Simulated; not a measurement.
# Bi4Cd3S9, a composed functional: a self-consistent calculation at fixed positions

Program: an electronic-structure code (development build), plane waves with its own PAW datasets. The cell is a known structure type with other elements put in, at an estimated volume, with no exact symmetry. It was generated, and needn't be a real material.

## Input

Lengths are in Å, energies in eV and positions fractional. Keys for the starting density, mixing and convergence are left out.

```yaml
crystal:
  lattice:
    - [-0.06573292, 4.01600952, -0.03461757]
    - [6.65800847, -2.11580496, -0.04531594]
    - [2.75779858, 0.0862645, -15.24631548]
  atoms:
    - { symbol: Bi, position: [0.77547, 0.546836, 0.87786] }
    - { symbol: Bi, position: [0.320873, 0.505177, 0.122655] }
    - { symbol: Bi, position: [0.372343, 0.668814, 0.582768] }
    - { symbol: Bi, position: [0.693042, 0.299507, 0.434665] }
    - { symbol: Cd, position: [0.044648, 0.06176, 0.69295] }
    - { symbol: Cd, position: [0.011108, 0.897606, 0.307355] }
    - { symbol: Cd, position: [0.922325, 0.011709, 0.996421] }
    - { symbol: S, position: [0.63752, 0.299703, 0.031184] }
    - { symbol: S, position: [0.364615, 0.720987, 0.950319] }
    - { symbol: S, position: [0.0917, 0.198664, 0.836798] }
    - { symbol: S, position: [0.886269, 0.75866, 0.174971] }
    - { symbol: S, position: [0.067707, 0.012143, 0.5136] }
    - { symbol: S, position: [0.724617, 0.432827, 0.602539] }
    - { symbol: S, position: [0.246453, 0.566444, 0.386824] }
    - { symbol: S, position: [0.501364, 0.845267, 0.726512] }
    - { symbol: S, position: [0.658836, 0.198326, 0.255259] }
kpoints:
  mp_grid: { grid: [5, 3, 2], shift: [0.0, 0.0, 0.5] }
magnetization:
  spin_polarized: false
scf:
  occupations: { method: fermi_dirac }
  lower_state_search: "off"
hamiltonian:
  pseudopotentials: { kind: paw }
  xc: { exchange: r2scan, correlation: pbesol }
basis:
  ecutwfc: 500
```

## Result

- Free energy: -82717.2398 eV per cell, -5169.8275 eV per atom (its zero depends on the PAW datasets)
- Energy extrapolated to zero smearing: -82717.2395 eV per cell
- Valence electrons: 174
- k-points at the start of the run: 15
- Spin: not polarised

Electrons near each atom are the smooth valence density's integral over a sphere (radii in Å: Bi 1.40, Cd 1.40, S 1.32). The spheres may overlap, only waves up to 11 Å⁻¹ are summed, and the values aren't ionic charges.

| Atom | Electrons |
|---|---|
| Bi 1 | 12.57 |
| Bi 2 | 12.53 |
| Bi 3 | 12.68 |
| Bi 4 | 12.64 |
| Cd 5 | 18.78 |
| Cd 6 | 18.52 |
| Cd 7 | 18.51 |
| S 8 | 5.34 |
| S 9 | 5.38 |
| S 10 | 5.25 |
| S 11 | 5.33 |
| S 12 | 5.28 |
| S 13 | 5.44 |
| S 14 | 5.38 |
| S 15 | 5.47 |
| S 16 | 5.18 |

Long-wave Fourier components of the smooth valence density, as its integral over the cell times exp(-iG·r), in electrons:

| h k l | d, Å | Re | Im |
|---|---|---|---|
| 0 0 1 | 15.218 | 1.74 | 2.41 |
| 0 0 2 | 7.609 | 7.74 | -1.22 |
| 0 1 0 | 6.505 | 14.2 | 4.96 |
| 0 1 1 | 6.434 | 2.33 | 5.89 |
| 0 1 -1 | 5.613 | -5.33 | -3.14 |
| 0 1 2 | 5.478 | -11.4 | -5.65 |
| 0 0 3 | 5.073 | 26.9 | 5.97 |
| 0 1 -2 | 4.541 | -17.8 | -8.35 |
| 0 1 3 | 4.423 | 22.6 | 2.08 |
| 1 -1 0 | 3.874 | 31.2 | 2.44 |
| 0 0 4 | 3.804 | -1.08 | 3.40 |
| 1 0 0 | 3.798 | 28.9 | 6.76 |
| 1 -1 -1 | 3.790 | 24.6 | 3.14 |
| 1 0 1 | 3.748 | 6.85 | 8.59 |

This state isn't known to be the ground state.
